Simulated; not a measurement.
# O5Li5Bi, a composed functional: a self-consistent calculation at fixed positions

Program: an electronic-structure code (development build), plane waves with its own PAW datasets. The cell is a crystal's, with a point defect. It was generated, and needn't be a real material.

## Input

Lengths are in Å, energies in eV and positions fractional. Keys for the starting density, mixing and convergence are left out.

```yaml
crystal:
  lattice:
    - [0.008316, 4.260501, -0.058942]
    - [4.87954, -2.120263, -0.01725]
    - [1.995551, 0.083556, -5.686218]
  atoms:
    - { symbol: O, position: [0.516434, 0.962606, 0.903821] }
    - { symbol: O, position: [0.852306, 0.690248, 0.326886] }
    - { symbol: Li, position: [0.273808, 0.633527, 0.368775] }
    - { symbol: Li, position: [0.935343, 0.970894, 0.037182] }
    - { symbol: Li, position: [0.743229, 0.497361, 0.656426] }
    - { symbol: O, position: [0.123483, 0.289689, 0.620367] }
    - { symbol: Li, position: [0.958188, 0.920731, 0.485668] }
    - { symbol: Li, position: [0.622139, 0.346989, 0.126068] }
    - { symbol: O, position: [0.811961, 0.684465, 0.89031] }
    - { symbol: O, position: [0.145037, 0.28098, 0.145868] }
    - { symbol: Bi, position: [0.256613, 0.551404, 0.86667] }
kpoints:
  mp_grid: { grid: [5, 4, 3], shift: [0.5, 0.0, 0.0] }
magnetization:
  spin_polarized: false
scf:
  occupations: { method: methfessel_paxton, width: 0.2881 }
  lower_state_search: "off"
hamiltonian:
  pseudopotentials: { kind: paw }
  xc: { exchange: { slater: 0.37, pbe: 0.63 }, correlation: vwn5 }
basis:
  ecutwfc: 420
```

## Result

- Free energy: -16208.9214 eV per cell, -1473.5383 eV per atom (its zero depends on the PAW datasets)
- Energy extrapolated to zero smearing: -16208.9316 eV per cell
- Valence electrons: 60
- k-points at the start of the run: 31
- Spin: not polarised

Electrons near each atom are the smooth valence density's integral over a sphere (radii in Å: O 0.95, Li 1.40, Bi 1.40). The spheres may overlap, only waves up to 11 Å⁻¹ are summed, and the values aren't ionic charges.

| Atom | Electrons |
|---|---|
| O 1 | 5.55 |
| O 2 | 5.67 |
| Li 3 | 3.46 |
| Li 4 | 4.30 |
| Li 5 | 3.75 |
| O 6 | 5.52 |
| Li 7 | 3.70 |
| Li 8 | 3.76 |
| O 9 | 5.69 |
| O 10 | 5.91 |
| Bi 11 | 13.60 |

Long-wave Fourier components of the smooth valence density, as the integral over the cell of the density times exp(-iG·r), in electrons:

| h k l | d, Å | Re | Im |
|---|---|---|---|
| 0 0 1 | 5.665 | 12.3 | 7.74 |
| 0 1 0 | 4.593 | -12.5 | 5.56 |
| 0 1 1 | 4.368 | -3.21 | -2.36 |
| 1 -1 0 | 3.872 | 7.38 | 8.56 |
| 1 0 0 | 3.856 | 8.62 | -4.98 |
| 1 0 1 | 3.470 | -1.44 | -6.36 |
| 1 -1 -1 | 3.389 | 3.99 | 9.97 |
| 0 1 -1 | 3.090 | 1.49 | 4.98 |
| 1 -1 1 | 3.034 | -9.43 | -0.15 |
| 1 0 -1 | 2.964 | -8.97 | 1.84 |
| 0 1 2 | 2.890 | -15.2 | -2.89 |
| 0 0 2 | 2.833 | 0.62 | 8.44 |
| 1 1 1 | 2.563 | -2.95 | 1.87 |
| 1 -2 -1 | 2.538 | -3.20 | -0.33 |

This state isn't known to be the ground state.
